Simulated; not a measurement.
# Tl4Cl12, r2SCAN: a self-consistent calculation at fixed positions

Program: an electronic-structure code (development build), plane waves with its own PAW datasets. The cell is a known structure type with other elements put in, at an estimated volume. It was generated, and needn't be a real material.

## Input

Lengths are in Å, energies in eV and positions fractional. Keys for the starting density, mixing and convergence are left out.

```yaml
crystal:
  lattice:
    - [7.001494, 0.0, 0.0]
    - [0.0, 8.442659, 0.0]
    - [0.0, 0.0, 5.830772]
  atoms:
    - { symbol: Tl, position: [0.3694, 0.25, 0.0399] }
    - { symbol: Tl, position: [0.1306, 0.75, 0.5399] }
    - { symbol: Tl, position: [0.8694, 0.25, 0.4601] }
    - { symbol: Tl, position: [0.6306, 0.75, 0.9601] }
    - { symbol: Cl, position: [0.538, 0.25, 0.624] }
    - { symbol: Cl, position: [0.962, 0.75, 0.124] }
    - { symbol: Cl, position: [0.038, 0.25, 0.876] }
    - { symbol: Cl, position: [0.462, 0.75, 0.376] }
    - { symbol: Cl, position: [0.169, 0.074, 0.337] }
    - { symbol: Cl, position: [0.331, 0.926, 0.837] }
    - { symbol: Cl, position: [0.669, 0.426, 0.163] }
    - { symbol: Cl, position: [0.831, 0.574, 0.663] }
    - { symbol: Cl, position: [0.831, 0.926, 0.663] }
    - { symbol: Cl, position: [0.669, 0.074, 0.163] }
    - { symbol: Cl, position: [0.331, 0.574, 0.837] }
    - { symbol: Cl, position: [0.169, 0.426, 0.337] }
kpoints:
  mp_grid: { grid: [3, 2, 3], shift: [0.5, 0.5, 0.0] }
magnetization:
  spin_polarized: false
scf:
  occupations: { method: cold, width: 0.2041 }
  lower_state_search: "off"
hamiltonian:
  pseudopotentials: { kind: paw }
  xc: r2scan
basis:
  ecutwfc: 500
```

## Result

- Free energy: -58846.2768 eV per cell, -3677.8923 eV per atom (its zero depends on the PAW datasets)
- Energy extrapolated to zero smearing: -58846.2768 eV per cell
- Valence electrons: 136
- k-points at the start of the run: 4
- Spin: not polarised

Electrons near each atom are the smooth valence density's integral over a sphere (radii in Å: Tl 1.40, Cl 1.28). The spheres may overlap, only waves up to 11 Å⁻¹ are summed, and the values aren't ionic charges.

| Atom | Electrons |
|---|---|
| Tl 1 | 11.09 |
| Tl 2 | 11.09 |
| Tl 3 | 11.09 |
| Tl 4 | 11.09 |
| Cl 5 | 6.21 |
| Cl 6 | 6.21 |
| Cl 7 | 6.21 |
| Cl 8 | 6.21 |
| Cl 9 | 6.22 |
| Cl 10 | 6.22 |
| Cl 11 | 6.22 |
| Cl 12 | 6.22 |
| Cl 13 | 6.22 |
| Cl 14 | 6.22 |
| Cl 15 | 6.22 |
| Cl 16 | 6.22 |

Long-wave Fourier components of the smooth valence density, as the integral over the cell of the density times exp(-iG·r), in electrons:

| h k l | d, Å | Re | Im |
|---|---|---|---|
| 0 1 1 | 4.798 | -10.9 | 0.00 |
| 0 1 -1 | 4.798 | 10.9 | 0.00 |
| 1 0 1 | 4.481 | -20.6 | 0.00 |
| 1 0 -1 | 4.481 | -20.6 | 0.00 |
| 0 2 0 | 4.221 | -31.9 | 0.00 |
| 1 1 1 | 3.958 | -19.8 | 0.00 |
| 1 1 -1 | 3.958 | -19.8 | 0.00 |
| 1 -1 1 | 3.958 | 19.8 | 0.00 |
| 1 -1 -1 | 3.958 | 19.8 | 0.00 |
| 2 0 0 | 3.501 | -4.85 | 0.00 |
| 2 1 0 | 3.234 | 10.2 | 0.00 |
| 2 -1 0 | 3.234 | -10.2 | 0.00 |
| 1 2 1 | 3.072 | 4.41 | 0.00 |
| 1 2 -1 | 3.072 | 4.41 | 0.00 |

This state isn't known to be the ground state.
